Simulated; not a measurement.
# OH2, PBE: a self-consistent calculation at fixed positions

Program: an electronic-structure code (development build), plane waves with its own PAW datasets. The system is an isolated atom, molecule or cluster in a periodic box.

## Input

Lengths are in Å, energies in eV and positions fractional. Keys for the starting density, mixing and convergence are left out.

```yaml
crystal:
  lattice:
    - [9.369099, 0.0, 0.0]
    - [0.0, 9.669845, 0.0]
    - [0.0, 0.0, 10.058372]
  atoms:
    - { symbol: O, position: [0.487951372, 0.542151039, 0.466740464] }
    - { symbol: H, position: [0.47088762, 0.54375764, 0.561381021] }
    - { symbol: H, position: [0.52911238, 0.45624236, 0.438618979] }
kpoints:
  mp_grid: { grid: [1, 1, 1], shift: [0.0, 0.0, 0.0] }
magnetization:
  spin_polarized: false
scf:
  occupations: { method: fermi_dirac }
  lower_state_search: "off"
hamiltonian:
  pseudopotentials: { kind: paw }
  xc: pbe
basis:
  ecutwfc: 420
```

## Result

- Free energy: -599.1867 eV per cell, -199.7289 eV per atom (its zero depends on the PAW datasets)
- Energy extrapolated to zero smearing: -599.1867 eV per cell
- Valence electrons: 8
- k-points at the start of the run: 1
- Spin: not polarised

Electrons near each atom are the smooth valence density's integral over a sphere (radii in Å: O 0.95, H 0.66). The spheres may overlap, only waves up to 11 Å⁻¹ are summed, and the values aren't ionic charges.

| Atom | Electrons |
|---|---|
| O 1 | 5.97 |
| H 2 | 1.05 |
| H 3 | 1.07 |

Long-wave Fourier components of the smooth valence density, as its integral over the cell times exp(-iG·r), in electrons:

| h k l | d, Å | Re | Im |
|---|---|---|---|
| 0 0 1 | 10.058 | -7.50 | -1.33 |
| 0 1 0 | 9.670 | -7.43 | 1.67 |
| 1 0 0 | 9.369 | -7.62 | -0.48 |
| 0 1 1 | 6.971 | 7.20 | -0.35 |
| 0 1 -1 | 6.971 | 6.74 | -2.81 |
| 1 0 1 | 6.856 | 7.11 | 1.72 |
| 1 0 -1 | 6.856 | 7.19 | -0.82 |
| 1 1 0 | 6.729 | 7.23 | -1.15 |
| 1 -1 0 | 6.729 | 6.92 | 2.05 |
| 1 1 1 | 5.593 | -6.98 | -0.12 |
| 1 1 -1 | 5.593 | -6.60 | 2.29 |
| 1 -1 1 | 5.593 | -6.25 | -3.09 |
| 1 -1 -1 | 5.593 | -6.76 | -0.78 |
| 0 0 2 | 5.029 | 6.18 | 2.35 |

This state isn't known to be the ground state.
